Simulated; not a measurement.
# Co2TiSn, r2SCAN: a self-consistent calculation at fixed positions

Program: an electronic-structure code (development build), plane waves with its own PAW datasets. The cell is a known structure type with other elements put in, at an estimated volume. It was generated, and needn't be a real material.

## Input

Lengths are in Å, energies in eV and positions fractional. Keys for the starting density, mixing and convergence are left out.

```yaml
crystal:
  lattice:
    - [0.0, 3.051457, 3.051457]
    - [3.051457, 0.0, 3.051457]
    - [3.051457, 3.051457, 0.0]
  atoms:
    - { symbol: Co, position: [0.25, 0.25, 0.25] }
    - { symbol: Co, position: [0.75, 0.75, 0.75] }
    - { symbol: Ti, position: [0.5, 0.5, 0.5] }
    - { symbol: Sn, position: [0.0, 0.0, 0.0] }
kpoints:
  mp_grid: { grid: [5, 5, 5], shift: [0.0, 0.0, 0.0] }
magnetization:
  spin_polarized: false
scf:
  occupations: { method: fermi_dirac }
  lower_state_search: "off"
hamiltonian:
  pseudopotentials: { kind: paw }
  xc: r2scan
basis:
  ecutwfc: 500
```

## Result

- Free energy: -18806.9012 eV per cell, -4701.7253 eV per atom (its zero depends on the PAW datasets)
- Energy extrapolated to zero smearing: -18806.8141 eV per cell
- Valence electrons: 60
- k-points at the start of the run: 10
- Spin: not polarised

Electrons near each atom are the smooth valence density's integral over a sphere (radii in Å: Co 1.39, Ti 1.40, Sn 1.40). The spheres may overlap, only waves up to 11 Å⁻¹ are summed, and the values aren't ionic charges.

| Atom | Electrons |
|---|---|
| Co 1 | 16.80 |
| Co 2 | 16.80 |
| Ti 3 | 11.03 |
| Sn 4 | 12.63 |

Long-wave Fourier components of the smooth valence density, as its integral over the cell times exp(-iG·r), in electrons:

| h k l | d, Å | Re | Im |
|---|---|---|---|
| 0 0 1 | 3.523 | 1.09 | 0.00 |
| 0 1 0 | 3.523 | 1.09 | 0.00 |
| 1 0 0 | 3.523 | 1.09 | 0.00 |
| 1 1 1 | 3.523 | 1.09 | 0.00 |
| 0 1 1 | 3.051 | -9.92 | 0.00 |
| 1 0 1 | 3.051 | -9.92 | 0.00 |
| 1 1 0 | 3.051 | -9.92 | 0.00 |
| 0 1 -1 | 2.158 | 31.4 | 0.00 |
| 1 0 -1 | 2.158 | 31.4 | 0.00 |
| 1 1 2 | 2.158 | 31.4 | 0.00 |
| 1 2 1 | 2.158 | 31.4 | 0.00 |
| 1 -1 0 | 2.158 | 31.4 | 0.00 |
| 2 1 1 | 2.158 | 31.4 | 0.00 |
| 0 1 2 | 1.840 | 0.39 | 0.00 |

This state isn't known to be the ground state.
